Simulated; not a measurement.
# Ag2Pb4, r2SCAN: a self-consistent calculation at fixed positions

Program: an electronic-structure code (development build), plane waves with its own PAW datasets. The cell is a known structure type with other elements put in, at an estimated volume, with no exact symmetry. It was generated, and needn't be a real material.

## Input

Lengths are in Å, energies in eV and positions fractional. Keys for the starting density, mixing and convergence are left out.

```yaml
crystal:
  lattice:
    - [-0.0010791, -0.00080259, 5.93748129]
    - [3.63932028, -3.63937718, 2.96857145]
    - [3.63965669, 3.63863449, -2.96989412]
  atoms:
    - { symbol: Ag, position: [0.250702, 0.986713, 0.992678] }
    - { symbol: Ag, position: [0.767548, 0.006227, 0.010259] }
    - { symbol: Pb, position: [0.656037, 0.506875, 0.806573] }
    - { symbol: Pb, position: [0.150914, 0.192843, 0.511538] }
    - { symbol: Pb, position: [0.347451, 0.498471, 0.185555] }
    - { symbol: Pb, position: [0.861263, 0.797838, 0.513218] }
kpoints:
  mp_grid: { grid: [4, 4, 4], shift: [0.0, 0.0, 0.0] }
magnetization:
  spin_polarized: false
scf:
  occupations: { method: fermi_dirac }
  lower_state_search: "off"
hamiltonian:
  pseudopotentials: { kind: paw }
  xc: r2scan
basis:
  ecutwfc: 500
```

## Result

- Free energy: -62891.1119 eV per cell, -10481.8520 eV per atom (its zero depends on the PAW datasets)
- Energy extrapolated to zero smearing: -62891.0648 eV per cell
- Valence electrons: 94
- k-points at the start of the run: 36
- Spin: not polarised

Electrons near each atom are the smooth valence density's integral over a sphere (radii in Å: Ag 1.40, Pb 1.40). The spheres may overlap, only waves up to 11 Å⁻¹ are summed, and the values aren't ionic charges.

| Atom | Electrons |
|---|---|
| Ag 1 | 18.04 |
| Ag 2 | 18.04 |
| Pb 3 | 11.98 |
| Pb 4 | 11.98 |
| Pb 5 | 11.98 |
| Pb 6 | 11.98 |

Long-wave Fourier components of the smooth valence density, as its integral over the cell times exp(-iG·r), in electrons:

| h k l | d, Å | Re | Im |
|---|---|---|---|
| 0 1 0 | 5.147 | 17.8 | 1.30 |
| 0 0 1 | 5.146 | 18.9 | 1.61 |
| 1 0 -1 | 4.602 | -1.19 | -0.91 |
| 1 1 -1 | 4.601 | 1.33 | 1.37 |
| 1 1 0 | 4.600 | 3.51 | -0.34 |
| 1 0 0 | 4.600 | 2.66 | -0.45 |
| 0 1 1 | 3.639 | 15.4 | 0.60 |
| 0 1 -1 | 3.639 | 16.7 | 0.54 |
| 2 1 -1 | 2.969 | 4.61 | 1.59 |
| 1 -1 -1 | 2.855 | -22.5 | 0.12 |
| 1 0 -2 | 2.855 | 20.9 | 0.22 |
| 1 1 -2 | 2.854 | -21.4 | -0.08 |
| 1 2 -1 | 2.854 | 25.0 | 0.75 |
| 1 2 0 | 2.854 | -16.8 | -0.01 |

This state isn't known to be the ground state.
